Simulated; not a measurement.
# Cl7SbI3, r2SCAN: a self-consistent calculation at fixed positions

Program: an electronic-structure code (development build), plane waves with its own PAW datasets. The cell is a crystal's, with a point defect. It was generated, and needn't be a real material.

## Input

Lengths are in Å, energies in eV and positions fractional. Keys for the starting density, mixing and convergence are left out.

```yaml
crystal:
  lattice:
    - [6.920702, -0.189624, -0.096416]
    - [0.82851, 6.797408, -0.09574]
    - [0.841971, -0.037936, 7.259342]
  atoms:
    - { symbol: Cl, position: [0.527893, 0.225928, 0.956463] }
    - { symbol: Cl, position: [0.484441, 0.740351, 0.08034] }
    - { symbol: Cl, position: [0.837117, 0.239919, 0.502579] }
    - { symbol: Cl, position: [0.20021, 0.777843, 0.502155] }
    - { symbol: Cl, position: [0.287833, 0.27563, 0.589829] }
    - { symbol: Sb, position: [0.011353, 0.515409, 0.496688] }
    - { symbol: I, position: [0.01216, 0.036775, 0.004485] }
    - { symbol: I, position: [0.664205, 0.244351, 0.184358] }
    - { symbol: I, position: [0.354811, 0.784639, 0.840666] }
    - { symbol: Cl, position: [0.092306, 0.473883, 0.196944] }
    - { symbol: Cl, position: [0.910392, 0.521407, 0.803149] }
kpoints:
  mp_grid: { grid: [3, 3, 3], shift: [0.5, 0.0, 0.0] }
magnetization:
  spin_polarized: false
scf:
  occupations: { method: fermi_dirac, width: 0.0635 }
  lower_state_search: "off"
hamiltonian:
  pseudopotentials: { kind: paw }
  xc: r2scan
basis:
  ecutwfc: 500
```

## Result

- Free energy: -36668.6653 eV per cell, -3333.5150 eV per atom (its zero depends on the PAW datasets)
- Energy extrapolated to zero smearing: -36668.6314 eV per cell
- Valence electrons: 115
- k-points at the start of the run: 14
- Spin: not polarised

Electrons near each atom are the smooth valence density's integral over a sphere (radii in Å: Cl 1.28, Sb 1.40, I 1.40). The spheres may overlap, only waves up to 11 Å⁻¹ are summed, and the values aren't ionic charges.

| Atom | Electrons |
|---|---|
| Cl 1 | 6.56 |
| Cl 2 | 6.47 |
| Cl 3 | 6.31 |
| Cl 4 | 6.29 |
| Cl 5 | 6.19 |
| Sb 6 | 13.37 |
| I 7 | 15.01 |
| I 8 | 15.40 |
| I 9 | 15.29 |
| Cl 10 | 6.33 |
| Cl 11 | 6.30 |

Long-wave Fourier components of the smooth valence density, as its integral over the cell times exp(-iG·r), in electrons:

| h k l | d, Å | Re | Im |
|---|---|---|---|
| 0 0 1 | 7.270 | 14.0 | 0.45 |
| 1 0 0 | 6.857 | 13.2 | -7.35 |
| 0 1 0 | 6.817 | -5.63 | -8.89 |
| 1 0 1 | 5.264 | 0.78 | 3.64 |
| 1 1 0 | 5.082 | 17.8 | -4.86 |
| 0 1 -1 | 5.010 | 41.5 | 0.05 |
| 0 1 1 | 4.936 | 4.99 | 3.41 |
| 1 0 -1 | 4.751 | -31.2 | 4.72 |
| 1 -1 0 | 4.620 | -34.9 | 1.58 |
| 1 1 1 | 4.298 | 37.6 | -13.5 |
| 1 -1 1 | 4.047 | 12.4 | 4.78 |
| 1 1 -1 | 4.044 | 10.1 | -1.99 |
| 1 -1 -1 | 3.767 | 12.7 | -0.03 |
| 0 0 2 | 3.635 | 18.5 | -3.84 |

This state isn't known to be the ground state.
